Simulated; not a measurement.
# NaMg11F24, r2SCAN: a self-consistent calculation at fixed positions

Program: an electronic-structure code (development build), plane waves with its own PAW datasets. The cell is a crystal's, with a point defect. It was generated, and needn't be a real material.

## Input

Lengths are in Å, energies in eV and positions fractional. Keys for the starting density, mixing and convergence are left out.

```yaml
crystal:
  lattice:
    - [4.5815366, 4.5815366, 0.0]
    - [-4.5815366, 4.5815366, 0.0]
    - [0.0, 0.0, 9.07144247]
  atoms:
    - { symbol: Na, position: [0.0, 0.0, 0.0] }
    - { symbol: Mg, position: [0.0, 0.0, 0.333333333] }
    - { symbol: Mg, position: [0.0, 0.0, 0.666666667] }
    - { symbol: Mg, position: [0.5, 0.5, 0.0] }
    - { symbol: Mg, position: [0.5, 0.5, 0.333333333] }
    - { symbol: Mg, position: [0.5, 0.5, 0.666666667] }
    - { symbol: Mg, position: [0.5, 0.0, 0.166666667] }
    - { symbol: Mg, position: [0.5, 0.0, 0.5] }
    - { symbol: Mg, position: [0.5, 0.0, 0.833333333] }
    - { symbol: Mg, position: [0.0, 0.5, 0.166666667] }
    - { symbol: Mg, position: [0.0, 0.5, 0.5] }
    - { symbol: Mg, position: [0.0, 0.5, 0.833333333] }
    - { symbol: F, position: [0.304, 0.0, 0.0], spin: 0.1667 }
    - { symbol: F, position: [0.304, 0.0, 0.333333333] }
    - { symbol: F, position: [0.304, 0.0, 0.666666667] }
    - { symbol: F, position: [0.804, 0.5, 0.0] }
    - { symbol: F, position: [0.804, 0.5, 0.333333333] }
    - { symbol: F, position: [0.804, 0.5, 0.666666667] }
    - { symbol: F, position: [0.696, 0.0, 0.0], spin: 0.1667 }
    - { symbol: F, position: [0.696, 0.0, 0.333333333] }
    - { symbol: F, position: [0.696, 0.0, 0.666666667] }
    - { symbol: F, position: [0.196, 0.5, 0.0] }
    - { symbol: F, position: [0.196, 0.5, 0.333333333] }
    - { symbol: F, position: [0.196, 0.5, 0.666666667] }
    - { symbol: F, position: [0.5, 0.696, 0.166666667] }
    - { symbol: F, position: [0.5, 0.696, 0.5] }
    - { symbol: F, position: [0.5, 0.696, 0.833333333] }
    - { symbol: F, position: [0.0, 0.196, 0.166666667], spin: 0.1667 }
    - { symbol: F, position: [0.0, 0.196, 0.5] }
    - { symbol: F, position: [0.0, 0.196, 0.833333333], spin: 0.1667 }
    - { symbol: F, position: [0.5, 0.304, 0.166666667] }
    - { symbol: F, position: [0.5, 0.304, 0.5] }
    - { symbol: F, position: [0.5, 0.304, 0.833333333] }
    - { symbol: F, position: [0.0, 0.804, 0.166666667], spin: 0.1667 }
    - { symbol: F, position: [0.0, 0.804, 0.5] }
    - { symbol: F, position: [0.0, 0.804, 0.833333333], spin: 0.1667 }
kpoints:
  mp_grid: { grid: [3, 3, 2], shift: [0.5, 0.5, 0.0] }
magnetization:
  spin_polarized: true
scf:
  occupations: { method: fermi_dirac, width: 0.0195 }
hamiltonian:
  pseudopotentials: { kind: paw }
  xc: r2scan
basis:
  ecutwfc: 500
```

## Result

- Free energy: -42173.9577 eV per cell, -1171.4988 eV per atom (its zero depends on the PAW datasets)
- Energy extrapolated to zero smearing: -42173.9529 eV per cell
- Valence electrons: 287
- k-points at the start of the run: 8
- Spin: collinear

Electrons near each atom are the smooth valence density's integral over a sphere (radii in Å: Na 1.40, Mg 1.40, F 0.96). The spheres may overlap, only waves up to 11 Å⁻¹ are summed, and the values aren't ionic charges. The spin moments are the program's own, from other spheres that don't overlap.

| Atom | Electrons | Spin moment, μB |
|---|---|---|
| Na 1 | 9.66 | 0.00 |
| Mg 2 | 10.00 | 0.00 |
| Mg 3 | 10.00 | 0.00 |
| Mg 4 | 10.01 | 0.00 |
| Mg 5 | 10.00 | 0.00 |
| Mg 6 | 10.00 | 0.00 |
| Mg 7 | 10.01 | 0.00 |
| Mg 8 | 10.01 | 0.00 |
| Mg 9 | 10.01 | 0.00 |
| Mg 10 | 10.01 | 0.00 |
| Mg 11 | 10.01 | 0.00 |
| Mg 12 | 10.01 | 0.00 |
| F 13 | 6.75 | 0.14 |
| F 14 | 6.81 | 0.01 |
| F 15 | 6.81 | 0.01 |
| F 16 | 6.81 | 0.03 |
| F 17 | 6.82 | 0.01 |
| F 18 | 6.82 | 0.01 |
| F 19 | 6.75 | 0.14 |
| F 20 | 6.81 | 0.01 |
| F 21 | 6.81 | 0.01 |
| F 22 | 6.81 | 0.03 |
| F 23 | 6.82 | 0.01 |
| F 24 | 6.82 | 0.01 |
| F 25 | 6.82 | 0.01 |
| F 26 | 6.82 | 0.00 |
| F 27 | 6.82 | 0.01 |
| F 28 | 6.76 | 0.12 |
| F 29 | 6.82 | 0.00 |
| F 30 | 6.76 | 0.12 |
| F 31 | 6.82 | 0.01 |
| F 32 | 6.82 | 0.00 |
| F 33 | 6.82 | 0.01 |
| F 34 | 6.76 | 0.12 |
| F 35 | 6.82 | 0.00 |
| F 36 | 6.76 | 0.12 |

Long-wave Fourier components of the smooth valence density, as its integral over the cell times exp(-iG·r), in electrons:

| h k l | d, Å | Re | Im |
|---|---|---|---|
| 0 0 1 | 9.071 | -0.79 | 0.00 |
| 0 1 0 | 6.479 | -0.65 | 0.00 |
| 1 0 0 | 6.479 | -0.62 | 0.00 |
| 0 1 1 | 5.272 | -0.57 | 0.00 |
| 0 1 -1 | 5.272 | -0.57 | 0.00 |
| 1 0 1 | 5.272 | -0.55 | 0.00 |
| 1 0 -1 | 5.272 | -0.55 | 0.00 |
| 1 1 0 | 4.582 | -0.50 | 0.00 |
| 1 -1 0 | 4.582 | -0.50 | 0.00 |
| 0 0 2 | 4.536 | -0.49 | 0.00 |
| 1 1 1 | 4.090 | -0.45 | 0.00 |
| 1 1 -1 | 4.090 | -0.45 | 0.00 |
| 1 -1 1 | 4.090 | -0.45 | 0.00 |
| 1 -1 -1 | 4.090 | -0.45 | 0.00 |

This state isn't known to be the ground state.
